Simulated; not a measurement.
# NiSbY, a composed functional +U: a self-consistent calculation at fixed positions

Program: an electronic-structure code (development build), plane waves with its own PAW datasets. The cell is a known structure type with other elements put in, at an estimated volume. It was generated, and needn't be a real material.

## Input

Lengths are in Å, energies in eV and positions fractional. Keys for the starting density, mixing and convergence are left out.

```yaml
crystal:
  lattice:
    - [0.0, 3.200518, 3.200518]
    - [3.200518, 0.0, 3.200518]
    - [3.200518, 3.200518, 0.0]
  atoms:
    - { symbol: Ni, position: [0.25, 0.25, 0.25] }
    - { symbol: Sb, position: [0.0, 0.0, 0.0] }
    - { symbol: "Y", position: [0.5, 0.5, 0.5] }
kpoints:
  mp_grid: { grid: [5, 5, 5], shift: [0.0, 0.0, 0.0] }
magnetization:
  spin_polarized: false
scf:
  occupations: { method: cold, width: 0.0889 }
  lower_state_search: "off"
hamiltonian:
  pseudopotentials: { kind: paw }
  xc: { exchange: r2scan, correlation: pbesol }
  hubbard:
    projectors: all-electron-ortho-atomic
    sites: [{ species: Ni, l: d, u_eff: 2.25 }]
basis:
  ecutwfc: 500
```

## Result

- Free energy: -16226.6905 eV per cell, -5408.8968 eV per atom (its zero depends on the PAW datasets)
- Energy extrapolated to zero smearing: -16226.6905 eV per cell
- Valence electrons: 44
- k-points at the start of the run: 10
- Spin: not polarised

Electrons near each atom are the smooth valence density's integral over a sphere (radii in Å: Ni 1.38, Sb 1.40, Y 1.40). The spheres may overlap, only waves up to 11 Å⁻¹ are summed, and the values aren't ionic charges.

| Atom | Electrons |
|---|---|
| Ni 1 | 17.77 |
| Sb 2 | 13.26 |
| Y 3 | 8.92 |

Eigenvalues of the Hubbard occupation matrices (for one spin):

- Ni 1 3d: 0.91 0.91 0.91 0.91 0.91

Long-wave Fourier components of the smooth valence density, as its integral over the cell times exp(-iG·r), in electrons:

| h k l | d, Å | Re | Im |
|---|---|---|---|
| 0 0 1 | 3.696 | 3.95 | -15.0 |
| 0 1 0 | 3.696 | 3.95 | -15.0 |
| 1 0 0 | 3.696 | 3.95 | -15.0 |
| 1 1 1 | 3.696 | 3.95 | 15.0 |
| 0 1 1 | 3.200 | 0.85 | 0.00 |
| 1 0 1 | 3.200 | 0.85 | 0.00 |
| 1 1 0 | 3.200 | 0.85 | 0.00 |
| 0 1 -1 | 2.263 | 21.8 | 0.00 |
| 1 0 -1 | 2.263 | 21.8 | 0.00 |
| 1 1 2 | 2.263 | 21.8 | 0.00 |
| 1 2 1 | 2.263 | 21.8 | 0.00 |
| 1 -1 0 | 2.263 | 21.8 | 0.00 |
| 2 1 1 | 2.263 | 21.8 | 0.00 |
| 0 1 2 | 1.930 | 2.91 | 10.1 |

This state isn't known to be the ground state.
